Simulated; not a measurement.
# As6Sr6, r2SCAN: a self-consistent calculation at fixed positions

Program: an electronic-structure code (development build), plane waves with its own PAW datasets. The cell is a known structure type with other elements put in, at an estimated volume. It was generated, and needn't be a real material.

## Input

Lengths are in Å, energies in eV and positions fractional. Keys for the starting density, mixing and convergence are left out.

```yaml
crystal:
  lattice:
    - [4.166732, 7.216987, 0.0]
    - [-4.166732, 7.216987, 0.0]
    - [0.0, 0.0, 6.251134]
  atoms:
    - { symbol: As, position: [0.3333, 0.3334, 0.191] }
    - { symbol: As, position: [0.3334, 0.3333, 0.809] }
    - { symbol: As, position: [0.6667, 0.6666, 0.191] }
    - { symbol: As, position: [0.6667, 0.6667, 0.809] }
    - { symbol: As, position: [0.0, 0.0, 0.309] }
    - { symbol: As, position: [0.0, 0.0, 0.691] }
    - { symbol: Sr, position: [0.3, 0.7, 0.0] }
    - { symbol: Sr, position: [0.7, 0.0, 0.0] }
    - { symbol: Sr, position: [0.0, 0.3, 0.0] }
    - { symbol: Sr, position: [0.636, 0.364, 0.5] }
    - { symbol: Sr, position: [0.364, 0.0, 0.5] }
    - { symbol: Sr, position: [0.0, 0.636, 0.5] }
kpoints:
  mp_grid: { grid: [3, 3, 3], shift: [0.0, 0.0, 0.0] }
magnetization:
  spin_polarized: false
scf:
  occupations: { method: fermi_dirac, width: 0.0255 }
  lower_state_search: "off"
hamiltonian:
  pseudopotentials: { kind: paw }
  xc: r2scan
basis:
  ecutwfc: 500
```

## Result

- Free energy: -50533.4303 eV per cell, -4211.1192 eV per atom (its zero depends on the PAW datasets)
- Energy extrapolated to zero smearing: -50533.4303 eV per cell
- Valence electrons: 150
- k-points at the start of the run: 10
- Spin: not polarised

Electrons near each atom are the smooth valence density's integral over a sphere (radii in Å: As 1.40, Sr 1.40). The spheres may overlap, only waves up to 11 Å⁻¹ are summed, and the values aren't ionic charges.

| Atom | Electrons |
|---|---|
| As 1 | 14.18 |
| As 2 | 14.18 |
| As 3 | 14.18 |
| As 4 | 14.18 |
| As 5 | 14.19 |
| As 6 | 14.19 |
| Sr 7 | 8.06 |
| Sr 8 | 8.06 |
| Sr 9 | 8.06 |
| Sr 10 | 8.00 |
| Sr 11 | 8.00 |
| Sr 12 | 8.00 |

Long-wave Fourier components of the smooth valence density, as its integral over the cell times exp(-iG·r), in electrons:

| h k l | d, Å | Re | Im |
|---|---|---|---|
| 0 1 0 | 7.217 | 0.56 | 0.00 |
| 1 1 0 | 7.217 | 0.56 | 0.00 |
| 1 0 0 | 7.217 | 0.56 | 0.00 |
| 0 0 1 | 6.251 | 9.96 | 0.00 |
| 0 1 1 | 4.725 | -13.6 | 0.01 |
| 0 1 -1 | 4.725 | -13.6 | -0.01 |
| 1 0 1 | 4.725 | -13.6 | -0.01 |
| 1 0 -1 | 4.725 | -13.6 | 0.01 |
| 1 1 1 | 4.725 | -13.6 | -0.01 |
| 1 1 -1 | 4.725 | -13.6 | 0.01 |
| 1 -1 0 | 4.167 | 54.3 | -0.02 |
| 1 2 0 | 4.167 | 54.3 | -0.02 |
| 2 1 0 | 4.167 | 54.3 | -0.01 |
| 0 2 0 | 3.608 | 0.59 | 0.00 |

This state isn't known to be the ground state.
